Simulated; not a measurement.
# Zr2Cl2, a composed functional: a self-consistent calculation at fixed positions

Program: an electronic-structure code (development build), plane waves with its own PAW datasets. The cell is a known structure type with other elements put in, at an estimated volume. It was generated, and needn't be a real material.

## Input

Lengths are in Å, energies in eV and positions fractional. Keys for the starting density, mixing and convergence are left out.

```yaml
crystal:
  lattice:
    - [3.385752, 0.0, 0.0]
    - [-1.692876, 2.932154, 0.0]
    - [-1.692876, 0.977385, 9.043557]
  atoms:
    - { symbol: Zr, position: [0.2092, 0.7908, 0.6276] }
    - { symbol: Zr, position: [0.7908, 0.2092, 0.3724] }
    - { symbol: Cl, position: [0.3917, 0.6083, 0.1751] }
    - { symbol: Cl, position: [0.6083, 0.3917, 0.8249] }
kpoints:
  mp_grid: { grid: [6, 6, 2], shift: [0.0, 0.0, 0.5] }
magnetization:
  spin_polarized: false
scf:
  occupations: { method: fermi_dirac }
  lower_state_search: "off"
hamiltonian:
  pseudopotentials: { kind: paw }
  xc: { exchange: r2scan, correlation: pbe }
basis:
  ecutwfc: 500
```

## Result

- Free energy: -10562.6066 eV per cell, -2640.6517 eV per atom (its zero depends on the PAW datasets)
- Energy extrapolated to zero smearing: -10562.5969 eV per cell
- Valence electrons: 38
- k-points at the start of the run: 21
- Spin: not polarised

Electrons near each atom are the smooth valence density's integral over a sphere (radii in Å: Zr 1.40, Cl 1.28). The spheres may overlap, only waves up to 11 Å⁻¹ are summed, and the values aren't ionic charges.

| Atom | Electrons |
|---|---|
| Zr 1 | 9.97 |
| Zr 2 | 9.97 |
| Cl 3 | 6.32 |
| Cl 4 | 6.32 |

Long-wave Fourier components of the smooth valence density, as its integral over the cell times exp(-iG·r), in electrons:

| h k l | d, Å | Re | Im |
|---|---|---|---|
| 0 0 1 | 9.044 | -9.36 | 0.00 |
| 0 0 2 | 4.522 | -6.28 | 0.00 |
| 0 0 3 | 3.014 | 1.64 | 0.00 |
| 0 1 0 | 2.915 | -2.28 | 0.00 |
| 1 0 0 | 2.915 | -2.28 | 0.00 |
| 1 -1 -1 | 2.915 | -2.28 | 0.00 |
| 0 1 1 | 2.866 | -8.25 | 0.00 |
| 1 0 -1 | 2.866 | -8.25 | 0.00 |
| 1 -1 0 | 2.866 | -8.25 | 0.00 |
| 0 1 -1 | 2.691 | -0.19 | 0.00 |
| 1 0 1 | 2.691 | -0.19 | 0.00 |
| 1 -1 -2 | 2.691 | -0.19 | 0.00 |
| 0 1 2 | 2.580 | 14.4 | 0.00 |
| 1 0 -2 | 2.580 | 14.4 | 0.00 |

This state isn't known to be the ground state.
